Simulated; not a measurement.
# NdBaFe2O5, PBE: a self-consistent calculation at fixed positions

Program: an electronic-structure code (development build), plane waves with its own PAW datasets. The cell matches entry 4113939 of the Crystallography Open Database, at 1.019 times its volume per atom.

## Input

Lengths are in Å, energies in eV and positions fractional. Keys for the starting density, mixing and convergence are left out.

```yaml
crystal:
  lattice:
    - [3.999579, 0.0, 0.0]
    - [0.0, 3.994729, 0.0]
    - [0.0, 0.0, 7.716885]
  atoms:
    - { symbol: Nd, position: [0.0, 0.0, 0.5] }
    - { symbol: Ba, position: [0.0, 0.0, 0.0] }
    - { symbol: Fe, position: [0.5, 0.5, 0.2578] }
    - { symbol: Fe, position: [0.5, 0.5, 0.7422] }
    - { symbol: O, position: [0.5, 0.5, 0.0] }
    - { symbol: O, position: [0.5, 0.0, 0.3048] }
    - { symbol: O, position: [0.5, 0.0, 0.6952] }
    - { symbol: O, position: [0.0, 0.5, 0.3047] }
    - { symbol: O, position: [0.0, 0.5, 0.6953] }
kpoints:
  mp_grid: { grid: [5, 5, 3], shift: [0.0, 0.0, 0.0] }
magnetization:
  spin_polarized: false
scf:
  occupations: { method: fermi_dirac }
  lower_state_search: "off"
hamiltonian:
  pseudopotentials: { kind: paw }
  xc: pbe
basis:
  ecutwfc: 420
```

## Result

- Free energy: -25082.4273 eV per cell, -2786.9364 eV per atom (its zero depends on the PAW datasets)
- Energy extrapolated to zero smearing: -25082.0154 eV per cell
- Valence electrons: 86
- k-points at the start of the run: 18
- Spin: not polarised

Electrons near each atom are the smooth valence density's integral over a sphere (radii in Å: Nd 1.40, Ba 1.40, Fe 1.40, O 0.95). The spheres may overlap, only waves up to 11 Å⁻¹ are summed, and the values aren't ionic charges.

| Atom | Electrons |
|---|---|
| Nd 1 | 11.46 |
| Ba 2 | 7.36 |
| Fe 3 | 15.92 |
| Fe 4 | 15.92 |
| O 5 | 5.61 |
| O 6 | 5.62 |
| O 7 | 5.62 |
| O 8 | 5.62 |
| O 9 | 5.62 |

Long-wave Fourier components of the smooth valence density, as the integral over the cell of the density times exp(-iG·r), in electrons:

| h k l | d, Å | Re | Im |
|---|---|---|---|
| 0 0 1 | 7.717 | -7.40 | 0.00 |
| 1 0 0 | 4.000 | -17.1 | 0.00 |
| 0 1 0 | 3.995 | -17.1 | 0.00 |
| 0 0 2 | 3.858 | -22.5 | 0.00 |
| 1 0 1 | 3.551 | -7.12 | 0.00 |
| 1 0 -1 | 3.551 | -7.12 | 0.00 |
| 0 1 1 | 3.548 | -7.13 | 0.00 |
| 0 1 -1 | 3.548 | -7.13 | 0.00 |
| 1 1 0 | 2.826 | 18.1 | 0.00 |
| 1 -1 0 | 2.826 | 18.1 | 0.00 |
| 1 0 2 | 2.777 | 26.2 | 0.00 |
| 1 0 -2 | 2.777 | 26.2 | 0.00 |
| 0 1 2 | 2.775 | 26.2 | 0.00 |
| 0 1 -2 | 2.775 | 26.2 | 0.00 |

This state isn't known to be the ground state. Spin polarisation was switched off, and a magnetic state may lie much lower.
